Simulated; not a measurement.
# CrF6Mg, r2SCAN +U: a self-consistent calculation at fixed positions

Program: an electronic-structure code (development build), plane waves with its own PAW datasets. The cell matches entry 1525281 of the Crystallography Open Database, at 1.024 times its volume per atom.

## Input

Lengths are in Å, energies in eV and positions fractional. Keys for the starting density, mixing and convergence are left out.

```yaml
crystal:
  lattice:
    - [2.56584609, 1.48139686, 4.41601718]
    - [-2.56584609, 1.48139686, 4.41601718]
    - [0.0, -2.96278364, 4.41601718]
  atoms:
    - { symbol: Cr, position: [0.0, 0.0, 0.0] }
    - { symbol: F, position: [0.245, 0.655, 0.86] }
    - { symbol: F, position: [0.86, 0.245, 0.655] }
    - { symbol: F, position: [0.655, 0.86, 0.245] }
    - { symbol: F, position: [0.755, 0.345, 0.14] }
    - { symbol: F, position: [0.14, 0.755, 0.345] }
    - { symbol: F, position: [0.345, 0.14, 0.755] }
    - { symbol: Mg, position: [0.5, 0.5, 0.5] }
kpoints:
  mp_grid: { grid: [4, 4, 4], shift: [0.0, 0.0, 0.0] }
magnetization:
  spin_polarized: true
scf:
  occupations: { method: methfessel_paxton, width: 0.1129 }
hamiltonian:
  pseudopotentials: { kind: paw }
  xc: r2scan
  hubbard:
    projectors: all-electron-ortho-atomic
    sites: [{ species: Cr, l: d, u_eff: 5.15 }]
basis:
  ecutwfc: 500
```

## Result

- Free energy: -10171.6930 eV per cell, -1271.4616 eV per atom (its zero depends on the PAW datasets)
- Energy extrapolated to zero smearing: -10171.6930 eV per cell
- Valence electrons: 66
- k-points at the start of the run: 14
- Spin: collinear
- Total spin moment of the cell: about 2.0 μB

Electrons near each atom are the smooth valence density's integral over a sphere (radii in Å: Cr 1.40, F 0.96, Mg 1.40). The spheres may overlap, only waves up to 11 Å⁻¹ are summed, and the values aren't ionic charges. The spin moments are the program's own, from other spheres that don't overlap.

| Atom | Electrons | Spin moment, μB |
|---|---|---|
| Cr 1 | 14.47 | 1.78 |
| F 2 | 6.77 | -0.02 |
| F 3 | 6.77 | -0.02 |
| F 4 | 6.77 | -0.02 |
| F 5 | 6.77 | -0.02 |
| F 6 | 6.77 | -0.02 |
| F 7 | 6.77 | -0.02 |
| Mg 8 | 9.87 | 0.00 |

Eigenvalues of the Hubbard occupation matrices (spin up; spin down):

- Cr 1 3d: 0.28 0.34 0.34 0.97 0.97; 0.10 0.10 0.14 0.26 0.26

Long-wave Fourier components of the smooth valence density, as its integral over the cell times exp(-iG·r), in electrons:

| h k l | d, Å | Re | Im |
|---|---|---|---|
| 1 1 1 | 4.416 | 5.21 | 0.00 |
| 1 0 0 | 4.213 | 4.04 | 0.00 |
| 0 0 1 | 4.213 | 4.04 | 0.00 |
| 0 1 0 | 4.213 | 4.04 | 0.00 |
| 1 0 1 | 3.691 | 24.8 | 0.00 |
| 1 1 0 | 3.691 | 24.8 | 0.00 |
| 0 1 1 | 3.691 | 24.8 | 0.00 |
| 2 1 1 | 2.656 | 8.96 | 0.00 |
| 1 1 2 | 2.656 | 8.96 | 0.00 |
| 1 2 1 | 2.656 | 8.96 | 0.00 |
| 0 1 -1 | 2.566 | 1.53 | 0.00 |
| 1 0 -1 | 2.566 | 1.53 | 0.00 |
| 1 -1 0 | 2.566 | 1.53 | 0.00 |
| 2 1 2 | 2.276 | 0.87 | 0.00 |

This state isn't known to be the ground state.
